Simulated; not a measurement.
# V2Al2La, a composed functional: a self-consistent calculation at fixed positions

Program: an electronic-structure code (development build), plane waves with its own PAW datasets. The cell is a known structure type with other elements put in, then strained and with its atoms displaced. It was generated, and needn't be a real material.

## Input

Lengths are in Å, energies in eV and positions fractional. Keys for the starting density, mixing and convergence are left out.

```yaml
crystal:
  lattice:
    - [2.033916, 3.575525, -0.116595]
    - [-2.091769, 3.608926, -0.008646]
    - [-0.17618, -0.118012, 6.899814]
  atoms:
    - { symbol: V, position: [0.298916, 0.37723, 0.264975] }
    - { symbol: V, position: [0.675549, 0.687196, 0.725979] }
    - { symbol: Al, position: [0.343071, 0.317596, 0.639691] }
    - { symbol: Al, position: [0.661609, 0.659297, 0.37067] }
    - { symbol: La, position: [0.058872, 0.970812, 0.991199] }
kpoints:
  mp_grid: { grid: [5, 5, 3], shift: [0.0, 0.0, 0.0] }
magnetization:
  spin_polarized: false
scf:
  occupations: { method: gaussian, width: 0.0961 }
  lower_state_search: "off"
hamiltonian:
  pseudopotentials: { kind: paw }
  xc: { exchange: r2scan, correlation: pbesol }
basis:
  ecutwfc: 500
```

## Result

- Free energy: -13196.0658 eV per cell, -2639.2132 eV per atom (its zero depends on the PAW datasets)
- Energy extrapolated to zero smearing: -13196.0494 eV per cell
- Valence electrons: 43
- k-points at the start of the run: 38
- Spin: not polarised

Electrons near each atom are the smooth valence density's integral over a sphere (radii in Å: V 1.40, Al 1.40, La 1.40). The spheres may overlap, only waves up to 11 Å⁻¹ are summed, and the values aren't ionic charges.

| Atom | Electrons |
|---|---|
| V 1 | 12.20 |
| V 2 | 12.31 |
| Al 3 | 2.43 |
| Al 4 | 2.42 |
| La 5 | 8.41 |

Long-wave Fourier components of the smooth valence density, as its integral over the cell times exp(-iG·r), in electrons:

| h k l | d, Å | Re | Im |
|---|---|---|---|
| 0 0 1 | 6.890 | 2.93 | 0.52 |
| 0 1 0 | 3.602 | -6.06 | 3.03 |
| 1 1 0 | 3.590 | -6.06 | 0.22 |
| 1 0 0 | 3.548 | -3.19 | -2.41 |
| 0 0 2 | 3.445 | -13.0 | -0.46 |
| 1 0 -1 | 3.237 | 20.6 | -0.99 |
| 1 1 -1 | 3.231 | -7.36 | 1.11 |
| 0 1 1 | 3.229 | -7.18 | 3.42 |
| 0 1 -1 | 3.156 | 18.7 | -3.09 |
| 1 1 1 | 3.139 | 19.0 | -2.07 |
| 1 0 1 | 3.077 | -9.58 | -2.94 |
| 1 0 -2 | 2.552 | 4.94 | -1.28 |
| 1 1 -2 | 2.530 | 13.0 | -2.77 |
| 0 1 2 | 2.525 | 13.2 | -0.78 |

This state isn't known to be the ground state.
